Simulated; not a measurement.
# K2Cl2O6, PBEsol: a self-consistent calculation at fixed positions

Program: an electronic-structure code (development build), plane waves with its own PAW datasets. The cell matches entry 2106873 of the Crystallography Open Database, at 1.014 times its volume per atom.

## Input

Lengths are in Å, energies in eV and positions fractional. Keys for the starting density, mixing and convergence are left out.

```yaml
crystal:
  lattice:
    - [4.651443, 0.0, 0.0]
    - [0.0, 5.593787, 0.0]
    - [2.205698, 0.0, 6.643768]
  atoms:
    - { symbol: K, position: [0.6469, 0.25, 0.7086] }
    - { symbol: K, position: [0.3531, 0.75, 0.2914] }
    - { symbol: Cl, position: [0.9465, 0.25, 0.1745] }
    - { symbol: Cl, position: [0.0535, 0.75, 0.8255] }
    - { symbol: O, position: [0.2844, 0.25, 0.1165] }
    - { symbol: O, position: [0.7156, 0.75, 0.8835] }
    - { symbol: O, position: [0.8399, 0.4639, 0.3057] }
    - { symbol: O, position: [0.1601, 0.9639, 0.6943] }
    - { symbol: O, position: [0.1601, 0.5361, 0.6943] }
    - { symbol: O, position: [0.8399, 0.0361, 0.3057] }
kpoints:
  mp_grid: { grid: [4, 3, 3], shift: [0.5, 0.5, 0.5] }
magnetization:
  spin_polarized: false
scf:
  occupations: { method: fermi_dirac }
  lower_state_search: "off"
hamiltonian:
  pseudopotentials: { kind: paw }
  xc: pbesol
basis:
  ecutwfc: 420
```

## Result

- Free energy: -8511.5282 eV per cell, -851.1528 eV per atom (its zero depends on the PAW datasets)
- Energy extrapolated to zero smearing: -8511.5282 eV per cell
- Valence electrons: 68
- k-points at the start of the run: 12
- Spin: not polarised

Electrons near each atom are the smooth valence density's integral over a sphere (radii in Å: K 1.40, Cl 1.28, O 0.95). The spheres may overlap, only waves up to 11 Å⁻¹ are summed, and the values aren't ionic charges.

| Atom | Electrons |
|---|---|
| K 1 | 7.83 |
| K 2 | 7.83 |
| Cl 3 | 8.98 |
| Cl 4 | 8.98 |
| O 5 | 5.86 |
| O 6 | 5.86 |
| O 7 | 5.86 |
| O 8 | 5.86 |
| O 9 | 5.86 |
| O 10 | 5.86 |

Long-wave Fourier components of the smooth valence density, as its integral over the cell times exp(-iG·r), in electrons:

| h k l | d, Å | Re | Im |
|---|---|---|---|
| 0 0 1 | 6.644 | 2.02 | 0.00 |
| 1 0 0 | 4.415 | 9.85 | 0.00 |
| 1 0 1 | 4.365 | 2.99 | 0.00 |
| 0 1 1 | 4.279 | -6.91 | 0.00 |
| 0 1 -1 | 4.279 | 6.91 | 0.00 |
| 1 1 0 | 3.465 | 5.83 | 0.00 |
| 1 -1 0 | 3.465 | -5.83 | 0.00 |
| 1 1 1 | 3.441 | -22.9 | 0.00 |
| 1 -1 1 | 3.441 | 22.9 | 0.00 |
| 0 0 2 | 3.322 | -27.0 | 0.00 |
| 1 0 -1 | 3.237 | -2.65 | 0.00 |
| 1 0 2 | 3.179 | -18.5 | 0.00 |
| 0 1 2 | 2.856 | -15.6 | 0.00 |
| 0 1 -2 | 2.856 | 15.6 | 0.00 |

This state isn't known to be the ground state.
